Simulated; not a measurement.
# Na2Sc2Se4, PBE: a self-consistent calculation at fixed positions

Program: an electronic-structure code (development build), plane waves with its own PAW datasets. The cell is strained, with displaced atoms. It was generated, and needn't be a real material.

## Input

Lengths are in Å, energies in eV and positions fractional. Keys for the starting density, mixing and convergence are left out.

```yaml
crystal:
  lattice:
    - [6.025563, 3.440635, -0.012995]
    - [-2.017457, 3.456113, 0.00027]
    - [-0.007214, -2.307688, 7.065039]
  atoms:
    - { symbol: Na, position: [0.977851, 0.013845, 0.990079] }
    - { symbol: Na, position: [0.500391, 0.514287, 0.023586] }
    - { symbol: Sc, position: [0.241766, 0.73376, 0.471509] }
    - { symbol: Sc, position: [0.758018, 0.229392, 0.505054] }
    - { symbol: Se, position: [0.115702, 0.311368, 0.709682] }
    - { symbol: Se, position: [0.618213, 0.876054, 0.726875] }
    - { symbol: Se, position: [0.374481, 0.141979, 0.291628] }
    - { symbol: Se, position: [0.86433, 0.638892, 0.279124] }
kpoints:
  mp_grid: { grid: [3, 5, 3], shift: [0.0, 0.0, 0.0] }
magnetization:
  spin_polarized: false
scf:
  occupations: { method: fermi_dirac }
  lower_state_search: "off"
hamiltonian:
  pseudopotentials: { kind: paw }
  xc: pbe
basis:
  ecutwfc: 420
```

## Result

- Free energy: -29133.1550 eV per cell, -3641.6444 eV per atom (its zero depends on the PAW datasets)
- Energy extrapolated to zero smearing: -29133.1548 eV per cell
- Valence electrons: 104
- k-points at the start of the run: 23
- Spin: not polarised

Electrons near each atom are the smooth valence density's integral over a sphere (radii in Å: Na 1.40, Sc 1.40, Se 1.40). The spheres may overlap, only waves up to 11 Å⁻¹ are summed, and the values aren't ionic charges.

| Atom | Electrons |
|---|---|
| Na 1 | 8.23 |
| Na 2 | 8.23 |
| Sc 3 | 9.43 |
| Sc 4 | 9.41 |
| Se 5 | 15.07 |
| Se 6 | 15.03 |
| Se 7 | 15.13 |
| Se 8 | 15.10 |

Long-wave Fourier components of the smooth valence density, as its integral over the cell times exp(-iG·r), in electrons:

| h k l | d, Å | Re | Im |
|---|---|---|---|
| 0 0 1 | 7.063 | -15.0 | -1.91 |
| 1 0 0 | 6.843 | 0.36 | 2.01 |
| 1 0 -1 | 5.379 | 0.34 | 0.63 |
| 1 0 1 | 4.553 | -2.50 | 4.41 |
| 0 1 0 | 3.850 | 4.28 | -2.95 |
| 0 1 -1 | 3.850 | -5.11 | -3.77 |
| 0 0 2 | 3.531 | -16.4 | 1.87 |
| 1 -1 0 | 3.436 | 6.58 | 3.27 |
| 2 0 0 | 3.421 | 0.67 | 1.92 |
| 1 1 -1 | 3.408 | 2.88 | -0.31 |
| 1 0 -2 | 3.373 | -0.80 | -0.28 |
| 1 -1 1 | 3.305 | -19.3 | 1.84 |
| 2 0 -1 | 3.301 | -18.3 | -2.95 |
| 1 1 0 | 3.281 | -18.0 | -2.84 |

This state isn't known to be the ground state.
